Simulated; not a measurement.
# Fe2C2O6, r2SCAN: a self-consistent calculation at fixed positions

Program: an electronic-structure code (development build), plane waves with its own PAW datasets. The cell matches entry 9015167 of the Crystallography Open Database, at 1.022 times its volume per atom.

## Input

Lengths are in Å, energies in eV and positions fractional. Keys for the starting density, mixing and convergence are left out.

```yaml
crystal:
  lattice:
    - [2.27608672, 1.31409633, 4.52296056]
    - [-2.27608672, 1.31409633, 4.52296056]
    - [0.0, -2.62820273, 4.52296056]
  atoms:
    - { symbol: Fe, position: [0.0, 0.0, 0.0] }
    - { symbol: Fe, position: [0.5, 0.5, 0.5] }
    - { symbol: C, position: [0.25, 0.25, 0.25] }
    - { symbol: C, position: [0.75, 0.75, 0.75] }
    - { symbol: O, position: [0.5279, 0.9721, 0.25] }
    - { symbol: O, position: [0.25, 0.5279, 0.9721] }
    - { symbol: O, position: [0.9721, 0.25, 0.5279] }
    - { symbol: O, position: [0.4721, 0.0279, 0.75] }
    - { symbol: O, position: [0.75, 0.4721, 0.0279] }
    - { symbol: O, position: [0.0279, 0.75, 0.4721] }
kpoints:
  mp_grid: { grid: [5, 5, 5], shift: [0.0, 0.0, 0.0] }
magnetization:
  spin_polarized: false
scf:
  occupations: { method: tetrahedron }
  lower_state_search: "off"
hamiltonian:
  pseudopotentials: { kind: paw }
  xc: r2scan
basis:
  ecutwfc: 500
```

## Result

- Free energy: -12883.0626 eV per cell, -1288.3063 eV per atom (its zero depends on the PAW datasets)
- Valence electrons: 76
- k-points at the start of the run: 19
- Spin: not polarised

Electrons near each atom are the smooth valence density's integral over a sphere (radii in Å: Fe 1.40, C 1.06, O 0.95). The spheres may overlap, only waves up to 11 Å⁻¹ are summed, and the values aren't ionic charges.

| Atom | Electrons |
|---|---|
| Fe 1 | 16.15 |
| Fe 2 | 16.15 |
| C 3 | 6.21 |
| C 4 | 6.21 |
| O 5 | 6.07 |
| O 6 | 6.07 |
| O 7 | 6.07 |
| O 8 | 6.07 |
| O 9 | 6.07 |
| O 10 | 6.07 |

Long-wave Fourier components of the smooth valence density, as its integral over the cell times exp(-iG·r), in electrons:

| h k l | d, Å | Re | Im |
|---|---|---|---|
| 0 1 1 | 3.409 | 13.6 | 0.00 |
| 1 1 0 | 3.409 | 13.6 | 0.00 |
| 1 0 1 | 3.409 | 13.6 | 0.00 |
| 1 2 1 | 2.571 | 29.2 | 0.00 |
| 1 1 2 | 2.571 | 29.2 | 0.00 |
| 2 1 1 | 2.571 | 29.2 | 0.00 |
| 1 -1 0 | 2.276 | 12.5 | 0.00 |
| 0 1 -1 | 2.276 | 12.5 | 0.00 |
| 1 0 -1 | 2.276 | 12.5 | 0.00 |
| 2 2 2 | 2.261 | -5.04 | 0.00 |
| 0 2 1 | 2.033 | 14.4 | 0.00 |
| 0 1 2 | 2.033 | -14.4 | 0.00 |
| 1 2 0 | 2.033 | -14.4 | 0.00 |
| 1 0 2 | 2.033 | 14.4 | 0.00 |

This state isn't known to be the ground state.
